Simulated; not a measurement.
# Y2As2O8, PBE: a self-consistent calculation at fixed positions

Program: an electronic-structure code (development build), plane waves with its own PAW datasets. The cell is strained, with displaced atoms. It was generated, and needn't be a real material.

## Input

Lengths are in Å, energies in eV and positions fractional. Keys for the starting density, mixing and convergence are left out.

```yaml
crystal:
  lattice:
    - [-3.441987, 3.440172, 3.151935]
    - [3.435139, -3.460708, 3.166979]
    - [3.449885, 3.468606, -3.174506]
  atoms:
    - { symbol: "Y", position: [0.003447, 0.00077, 0.006184] }
    - { symbol: "Y", position: [0.747675, 0.253363, 0.499891] }
    - { symbol: As, position: [0.507778, 0.505144, 0.002633] }
    - { symbol: As, position: [0.255109, 0.761099, 0.505709] }
    - { symbol: O, position: [0.470408, 0.30273, 0.167476] }
    - { symbol: O, position: [0.052394, 0.37759, 0.315691] }
    - { symbol: O, position: [0.132712, 0.303061, 0.815365] }
    - { symbol: O, position: [0.047204, 0.71682, 0.671915] }
    - { symbol: O, position: [0.270136, 0.95244, 0.333791] }
    - { symbol: O, position: [0.705527, 0.5266, 0.819988] }
    - { symbol: O, position: [0.630766, 0.946291, 0.679909] }
    - { symbol: O, position: [0.685396, 0.865359, 0.166274] }
kpoints:
  mp_grid: { grid: [4, 4, 4], shift: [0.5, 0.0, 0.5] }
magnetization:
  spin_polarized: false
scf:
  occupations: { method: fermi_dirac }
  lower_state_search: "off"
hamiltonian:
  pseudopotentials: { kind: paw }
  xc: pbe
basis:
  ecutwfc: 420
```

## Result

- Free energy: -21956.2200 eV per cell, -1829.6850 eV per atom (its zero depends on the PAW datasets)
- Energy extrapolated to zero smearing: -21956.2200 eV per cell
- Valence electrons: 100
- k-points at the start of the run: 32
- Spin: not polarised

Electrons near each atom are the smooth valence density's integral over a sphere (radii in Å: Y 1.40, As 1.40, O 0.95). The spheres may overlap, only waves up to 11 Å⁻¹ are summed, and the values aren't ionic charges.

| Atom | Electrons |
|---|---|
| Y 1 | 9.19 |
| Y 2 | 9.17 |
| As 3 | 16.31 |
| As 4 | 16.09 |
| O 5 | 5.82 |
| O 6 | 5.76 |
| O 7 | 5.78 |
| O 8 | 5.80 |
| O 9 | 5.83 |
| O 10 | 5.79 |
| O 11 | 5.78 |
| O 12 | 5.85 |

Long-wave Fourier components of the smooth valence density, as the integral over the cell of the density times exp(-iG·r), in electrons:

| h k l | d, Å | Re | Im |
|---|---|---|---|
| 0 0 1 | 4.882 | 0.12 | 0.47 |
| 1 -1 0 | 4.871 | 0.46 | -0.85 |
| 0 1 -1 | 4.678 | -3.96 | -3.36 |
| 1 0 -1 | 4.660 | -3.77 | 4.42 |
| 0 1 0 | 4.650 | -3.78 | 4.34 |
| 1 0 0 | 4.648 | -4.25 | -3.57 |
| 1 -1 1 | 3.454 | 41.3 | 0.20 |
| 1 -1 -1 | 3.442 | 41.0 | 1.56 |
| 1 1 -1 | 3.159 | 0.18 | 0.85 |
| 0 1 -2 | 2.784 | -11.0 | 12.4 |
| 1 -2 1 | 2.777 | -12.6 | -12.2 |
| 1 0 -2 | 2.777 | -13.2 | -11.9 |
| 1 0 1 | 2.769 | -12.8 | 13.1 |
| 1 -2 0 | 2.768 | -12.5 | 12.5 |

This state isn't known to be the ground state.
